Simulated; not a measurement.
# Li5SCoO2, PBE: a self-consistent calculation at fixed positions

Program: an electronic-structure code (development build), plane waves with its own PAW datasets. The cell is a known structure type with other elements put in, at an estimated volume. It was generated, and needn't be a real material.

## Input

Lengths are in Å, energies in eV and positions fractional. Keys for the starting density, mixing and convergence are left out.

```yaml
crystal:
  lattice:
    - [4.010738, 0.0, 0.0]
    - [0.0, 4.010738, 0.0]
    - [0.0, 0.0, 7.0271]
  atoms:
    - { symbol: Li, position: [0.0, 0.0, 0.5] }
    - { symbol: S, position: [0.5, 0.5, 0.5] }
    - { symbol: Li, position: [0.0, 0.5, 0.2558] }
    - { symbol: Li, position: [0.5, 0.0, 0.2558] }
    - { symbol: Li, position: [0.0, 0.5, 0.7442] }
    - { symbol: Li, position: [0.5, 0.0, 0.7442] }
    - { symbol: Co, position: [0.0, 0.0, 0.0] }
    - { symbol: O, position: [0.0, 0.0, 0.2187] }
    - { symbol: O, position: [0.0, 0.0, 0.7813] }
kpoints:
  mp_grid: { grid: [5, 5, 3], shift: [0.0, 0.0, 0.5] }
magnetization:
  spin_polarized: false
scf:
  occupations: { method: gaussian, width: 0.1025 }
  lower_state_search: "off"
hamiltonian:
  pseudopotentials: { kind: paw }
  xc: pbe
basis:
  ecutwfc: 420
```

## Result

- Free energy: -8191.3094 eV per cell, -910.1455 eV per atom (its zero depends on the PAW datasets)
- Energy extrapolated to zero smearing: -8191.2713 eV per cell
- Valence electrons: 50
- k-points at the start of the run: 12
- Spin: not polarised

Electrons near each atom are the smooth valence density's integral over a sphere (radii in Å: Li 1.40, S 1.32, Co 1.39, O 0.95). The spheres may overlap, only waves up to 11 Å⁻¹ are summed, and the values aren't ionic charges.

| Atom | Electrons |
|---|---|
| Li 1 | 3.17 |
| S 2 | 5.35 |
| Li 3 | 3.07 |
| Li 4 | 3.07 |
| Li 5 | 3.07 |
| Li 6 | 3.07 |
| Co 7 | 19.27 |
| O 8 | 5.95 |
| O 9 | 5.95 |

Long-wave Fourier components of the smooth valence density, as its integral over the cell times exp(-iG·r), in electrons:

| h k l | d, Å | Re | Im |
|---|---|---|---|
| 0 0 1 | 7.027 | 9.96 | 0.00 |
| 0 1 0 | 4.011 | 22.7 | 0.00 |
| 1 0 0 | 4.011 | 22.7 | 0.00 |
| 0 0 2 | 3.514 | 1.98 | 0.00 |
| 0 1 1 | 3.483 | 16.7 | 0.00 |
| 0 1 -1 | 3.483 | 16.7 | 0.00 |
| 1 0 1 | 3.483 | 16.7 | 0.00 |
| 1 0 -1 | 3.483 | 16.7 | 0.00 |
| 1 1 0 | 2.836 | 17.8 | 0.00 |
| 1 -1 0 | 2.836 | 17.8 | 0.00 |
| 0 1 2 | 2.643 | 3.76 | 0.00 |
| 0 1 -2 | 2.643 | 3.76 | 0.00 |
| 1 0 2 | 2.643 | 3.76 | 0.00 |
| 1 0 -2 | 2.643 | 3.76 | 0.00 |

This state isn't known to be the ground state.
